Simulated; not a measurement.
# Th4N4, r2SCAN: a self-consistent calculation at fixed positions

Program: an electronic-structure code (development build), plane waves with its own PAW datasets. The cell is strained, with displaced atoms. It was generated, and needn't be a real material.

## Input

Lengths are in Å, energies in eV and positions fractional. Keys for the starting density, mixing and convergence are left out.

```yaml
crystal:
  lattice:
    - [-2.596269, 0.01968, 2.582896]
    - [2.635439, -5.196899, 2.582706]
    - [2.559559, 5.160379, 2.585546]
  atoms:
    - { symbol: Th, position: [0.963924, 0.243878, 0.733793] }
    - { symbol: Th, position: [0.997687, 0.755849, 0.253257] }
    - { symbol: Th, position: [0.440063, 0.253327, 0.268375] }
    - { symbol: Th, position: [0.426468, 0.736912, 0.725757] }
    - { symbol: "N", position: [0.03606, 0.030242, 0.959831] }
    - { symbol: "N", position: [0.926293, 0.474996, 0.490503] }
    - { symbol: "N", position: [0.473325, 0.969404, 0.47344] }
    - { symbol: "N", position: [0.59635, 0.515629, 0.041569] }
kpoints:
  mp_grid: { grid: [5, 3, 3], shift: [0.5, 0.0, 0.5] }
magnetization:
  spin_polarized: false
scf:
  occupations: { method: fermi_dirac, width: 0.074 }
  lower_state_search: "off"
hamiltonian:
  pseudopotentials: { kind: paw }
  xc: r2scan
basis:
  ecutwfc: 500
```

## Result

- Free energy: -54529.3896 eV per cell, -6816.1737 eV per atom (its zero depends on the PAW datasets)
- Energy extrapolated to zero smearing: -54529.3604 eV per cell
- Valence electrons: 68
- k-points at the start of the run: 23
- Spin: not polarised

Electrons near each atom are the smooth valence density's integral over a sphere (radii in Å: Th 1.40, N 1.02). The spheres may overlap, only waves up to 11 Å⁻¹ are summed, and the values aren't ionic charges.

| Atom | Electrons |
|---|---|
| Th 1 | 8.72 |
| Th 2 | 8.81 |
| Th 3 | 8.70 |
| Th 4 | 8.66 |
| N 5 | 4.89 |
| N 6 | 4.95 |
| N 7 | 4.95 |
| N 8 | 4.90 |

Long-wave Fourier components of the smooth valence density, as its integral over the cell times exp(-iG·r), in electrons:

| h k l | d, Å | Re | Im |
|---|---|---|---|
| 0 1 0 | 6.010 | -0.35 | -0.29 |
| 0 0 1 | 5.954 | -3.72 | -1.19 |
| 0 1 -1 | 5.178 | -0.48 | -1.51 |
| 0 1 1 | 3.664 | 0.64 | 1.06 |
| 1 0 0 | 3.662 | 1.09 | -0.60 |
| 1 -1 0 | 3.142 | -0.66 | -3.06 |
| 0 2 -1 | 3.135 | -0.26 | -3.71 |
| 1 0 1 | 3.122 | 1.53 | 2.69 |
| 1 0 -1 | 3.116 | 1.18 | -1.51 |
| 1 1 0 | 3.113 | 1.74 | -6.73 |
| 0 1 -2 | 3.111 | -1.64 | -4.58 |
| 1 -1 1 | 3.005 | -1.91 | -4.20 |
| 0 2 0 | 3.005 | -2.08 | -0.04 |
| 0 0 2 | 2.977 | -1.96 | 0.60 |

This state isn't known to be the ground state.
